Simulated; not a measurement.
# CuO6TeBa2, PBE: a self-consistent calculation at fixed positions

Program: an electronic-structure code (development build), plane waves with its own PAW datasets. The cell matches entry 1521262 of the Crystallography Open Database, at 1.037 times its volume per atom.

## Input

Lengths are in Å, energies in eV and positions fractional. Keys for the starting density, mixing and convergence are left out.

```yaml
crystal:
  lattice:
    - [-2.82947383, 2.82947383, 4.37436462]
    - [2.82947383, -2.82947383, 4.37436462]
    - [2.82947383, 2.82947383, -4.37436462]
  atoms:
    - { symbol: Cu, position: [0.0, 0.0, 0.0] }
    - { symbol: O, position: [0.244, 0.263, 0.507] }
    - { symbol: O, position: [0.263, 0.756, 0.019] }
    - { symbol: O, position: [0.756, 0.737, 0.493] }
    - { symbol: O, position: [0.737, 0.244, 0.981] }
    - { symbol: Te, position: [0.5, 0.5, 0.0] }
    - { symbol: O, position: [0.281, 0.281, 0.0] }
    - { symbol: O, position: [0.719, 0.719, 0.0] }
    - { symbol: Ba, position: [0.75, 0.25, 0.5] }
    - { symbol: Ba, position: [0.25, 0.75, 0.5] }
kpoints:
  mp_grid: { grid: [4, 4, 5], shift: [0.5, 0.5, 0.0] }
magnetization:
  spin_polarized: true
scf:
  occupations: { method: fermi_dirac, width: 0.0257 }
hamiltonian:
  pseudopotentials: { kind: paw }
  xc: pbe
total_charge: 1
basis:
  ecutwfc: 420
```

## Result

- Free energy: -28920.8891 eV per cell, -2892.0889 eV per atom (its zero depends on the PAW datasets)
- Energy extrapolated to zero smearing: -28920.8790 eV per cell
- Valence electrons: 90
- k-points at the start of the run: 40
- Spin: collinear
- Total spin moment of the cell: about 1.5 μB

Electrons near each atom are the smooth valence density's integral over a sphere (radii in Å: Cu 1.40, O 0.95, Te 1.40, Ba 1.40). The spheres may overlap, only waves up to 11 Å⁻¹ are summed, and the values aren't ionic charges. The spin moments are the program's own, from other spheres that don't overlap.

| Atom | Electrons | Spin moment, μB |
|---|---|---|
| Cu 1 | 18.43 | 0.51 |
| O 2 | 5.64 | 0.16 |
| O 3 | 5.64 | 0.17 |
| O 4 | 5.64 | 0.16 |
| O 5 | 5.64 | 0.17 |
| Te 6 | 15.06 | 0.00 |
| O 7 | 5.66 | 0.13 |
| O 8 | 5.66 | 0.13 |
| Ba 9 | 7.34 | 0.00 |
| Ba 10 | 7.34 | 0.00 |

Long-wave Fourier components of the smooth valence density, as its integral over the cell times exp(-iG·r), in electrons:

| h k l | d, Å | Re | Im |
|---|---|---|---|
| 0 1 0 | 4.752 | 1.89 | 0.00 |
| 0 1 -1 | 4.752 | 1.89 | 0.00 |
| 1 0 0 | 4.752 | 1.89 | 0.00 |
| 1 0 -1 | 4.752 | 1.89 | 0.00 |
| 1 1 -1 | 4.374 | 27.8 | 0.00 |
| 1 -1 0 | 4.002 | 26.8 | 0.00 |
| 0 0 1 | 4.002 | 26.8 | 0.00 |
| 0 2 -1 | 2.953 | 21.6 | 0.00 |
| 1 1 0 | 2.953 | 21.6 | 0.00 |
| 1 1 -2 | 2.953 | 21.6 | 0.00 |
| 2 0 -1 | 2.953 | 21.6 | 0.00 |
| 1 -1 1 | 2.829 | 20.4 | 0.00 |
| 1 -1 -1 | 2.829 | 20.4 | 0.00 |
| 1 2 -2 | 2.592 | 9.50 | 0.00 |

This state isn't known to be the ground state.
